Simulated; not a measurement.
# O7Mg2P2, PBEsol: a self-consistent calculation at fixed positions

Program: an electronic-structure code (development build), plane waves with its own PAW datasets. The cell is strained, with displaced atoms. It was generated, and needn't be a real material.

## Input

Lengths are in Å, energies in eV and positions fractional. Keys for the starting density, mixing and convergence are left out.

```yaml
crystal:
  lattice:
    - [3.229943, 4.292153, -0.117598]
    - [3.147645, -4.227646, 0.047271]
    - [1.125579, 0.098009, -4.357314]
  atoms:
    - { symbol: O, position: [0.005597, 0.997934, 0.005966] }
    - { symbol: O, position: [0.408076, 0.078782, 0.274566] }
    - { symbol: O, position: [0.927165, 0.612501, 0.699779] }
    - { symbol: O, position: [0.642209, 0.964782, 0.71758] }
    - { symbol: O, position: [0.065773, 0.381269, 0.306546] }
    - { symbol: Mg, position: [0.317232, 0.705329, 0.495766] }
    - { symbol: Mg, position: [0.686147, 0.287915, 0.494758] }
    - { symbol: P, position: [0.213909, 0.223577, 0.133473] }
    - { symbol: P, position: [0.783662, 0.783913, 0.896178] }
    - { symbol: O, position: [0.405154, 0.398205, 0.786287] }
    - { symbol: O, position: [0.593586, 0.596103, 0.259216] }
kpoints:
  mp_grid: { grid: [4, 4, 4], shift: [0.5, 0.5, 0.0] }
magnetization:
  spin_polarized: false
scf:
  occupations: { method: gaussian, width: 0.0175 }
  lower_state_search: "off"
hamiltonian:
  pseudopotentials: { kind: paw }
  xc: pbesol
basis:
  ecutwfc: 420
```

## Result

- Free energy: -9238.3586 eV per cell, -839.8508 eV per atom (its zero depends on the PAW datasets)
- Energy extrapolated to zero smearing: -9238.3586 eV per cell
- Valence electrons: 72
- k-points at the start of the run: 32
- Spin: not polarised

Electrons near each atom are the smooth valence density's integral over a sphere (radii in Å: O 0.95, Mg 1.40, P 1.39). The spheres may overlap, only waves up to 11 Å⁻¹ are summed, and the values aren't ionic charges.

| Atom | Electrons |
|---|---|
| O 1 | 6.00 |
| O 2 | 5.83 |
| O 3 | 5.84 |
| O 4 | 5.86 |
| O 5 | 5.96 |
| Mg 6 | 9.69 |
| Mg 7 | 10.14 |
| P 8 | 8.44 |
| P 9 | 7.96 |
| O 10 | 5.78 |
| O 11 | 5.76 |

Long-wave Fourier components of the smooth valence density, as its integral over the cell times exp(-iG·r), in electrons:

| h k l | d, Å | Re | Im |
|---|---|---|---|
| 1 0 0 | 5.011 | -7.28 | 1.38 |
| 0 1 0 | 4.968 | -4.73 | -1.80 |
| 0 0 1 | 4.342 | -11.5 | -1.09 |
| 1 -1 0 | 4.257 | -0.58 | 0.24 |
| 1 0 1 | 3.746 | 1.53 | -0.05 |
| 0 1 1 | 3.623 | 2.81 | 0.25 |
| 1 -1 1 | 3.101 | 21.0 | -0.93 |
| 1 1 0 | 3.079 | 2.03 | 2.31 |
| 0 1 -1 | 3.002 | 14.0 | -0.58 |
| 1 -1 -1 | 2.982 | 20.0 | -0.94 |
| 1 0 -1 | 2.956 | 14.6 | -2.10 |
| 1 1 1 | 2.892 | -21.2 | 0.92 |
| 2 -1 0 | 2.586 | 7.58 | -0.36 |
| 1 -2 0 | 2.568 | 4.99 | -0.69 |

This state isn't known to be the ground state.
